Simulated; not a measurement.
# Bi2Zn2O8H2, PBE: a self-consistent calculation at fixed positions

Program: an electronic-structure code (development build), plane waves with its own PAW datasets. The cell is a known structure type with other elements put in, at an estimated volume. It was generated, and needn't be a real material.

## Input

Lengths are in Å, energies in eV and positions fractional. Keys for the starting density, mixing and convergence are left out.

```yaml
crystal:
  lattice:
    - [4.475642, 0.0, 0.0]
    - [2.237821, -5.378005, 0.0]
    - [0.00201, 0.0, -6.05863]
  atoms:
    - { symbol: Bi, position: [0.77094, 0.38992, 0.6449] }
    - { symbol: Bi, position: [0.16086, 0.61008, 0.1449] }
    - { symbol: Zn, position: [0.4641, 0.0024, 0.8962] }
    - { symbol: Zn, position: [0.4665, 0.9976, 0.3962] }
    - { symbol: O, position: [0.7014, 0.1132, 0.6455] }
    - { symbol: O, position: [0.8146, 0.8868, 0.1455] }
    - { symbol: O, position: [0.0416, 0.3128, 0.4301] }
    - { symbol: O, position: [0.3544, 0.6872, 0.9301] }
    - { symbol: O, position: [0.5753, 0.3174, 0.4285] }
    - { symbol: O, position: [0.8927, 0.6826, 0.9285] }
    - { symbol: O, position: [0.2081, 0.1758, 0.1468] }
    - { symbol: O, position: [0.3839, 0.8242, 0.6468] }
    - { symbol: H, position: [0.035, 0.33, 0.14] }
    - { symbol: H, position: [0.365, 0.67, 0.64] }
kpoints:
  mp_grid: { grid: [4, 4, 3], shift: [0.0, 0.5, 0.0] }
magnetization:
  spin_polarized: false
scf:
  occupations: { method: fermi_dirac }
  lower_state_search: "off"
hamiltonian:
  pseudopotentials: { kind: paw }
  xc: pbe
basis:
  ecutwfc: 420
```

## Result

- Free energy: -35968.8985 eV per cell, -2569.2070 eV per atom (its zero depends on the PAW datasets)
- Energy extrapolated to zero smearing: -35968.8216 eV per cell
- Valence electrons: 104
- k-points at the start of the run: 16
- Spin: not polarised

Electrons near each atom are the smooth valence density's integral over a sphere (radii in Å: Bi 1.40, Zn 1.40, O 0.95, H 0.66). The spheres may overlap, only waves up to 11 Å⁻¹ are summed, and the values aren't ionic charges.

| Atom | Electrons |
|---|---|
| Bi 1 | 14.96 |
| Bi 2 | 14.96 |
| Zn 3 | 11.89 |
| Zn 4 | 11.89 |
| O 5 | 5.90 |
| O 6 | 5.90 |
| O 7 | 5.98 |
| O 8 | 5.98 |
| O 9 | 5.90 |
| O 10 | 5.90 |
| O 11 | 5.94 |
| O 12 | 5.94 |
| H 13 | 1.20 |
| H 14 | 1.20 |

Long-wave Fourier components of the smooth valence density, as its integral over the cell times exp(-iG·r), in electrons:

| h k l | d, Å | Re | Im |
|---|---|---|---|
| 0 1 0 | 5.378 | 6.43 | 0.00 |
| 1 0 0 | 4.132 | -12.5 | -2.08 |
| 1 1 0 | 4.132 | -12.5 | -2.08 |
| 0 1 1 | 4.022 | -0.87 | 22.4 |
| 0 1 -1 | 4.022 | 0.87 | 22.4 |
| 1 0 1 | 3.414 | -5.28 | -22.1 |
| 1 1 1 | 3.414 | 5.28 | 22.1 |
| 1 0 -1 | 3.413 | 21.2 | -2.66 |
| 1 1 -1 | 3.413 | -21.2 | 2.66 |
| 0 0 2 | 3.029 | 6.81 | -3.40 |
| 1 2 0 | 2.798 | -29.6 | -0.69 |
| 1 -1 0 | 2.798 | -29.6 | -0.69 |
| 0 2 0 | 2.689 | 3.08 | 0.00 |
| 0 1 2 | 2.639 | 0.28 | 10.9 |

This state isn't known to be the ground state.
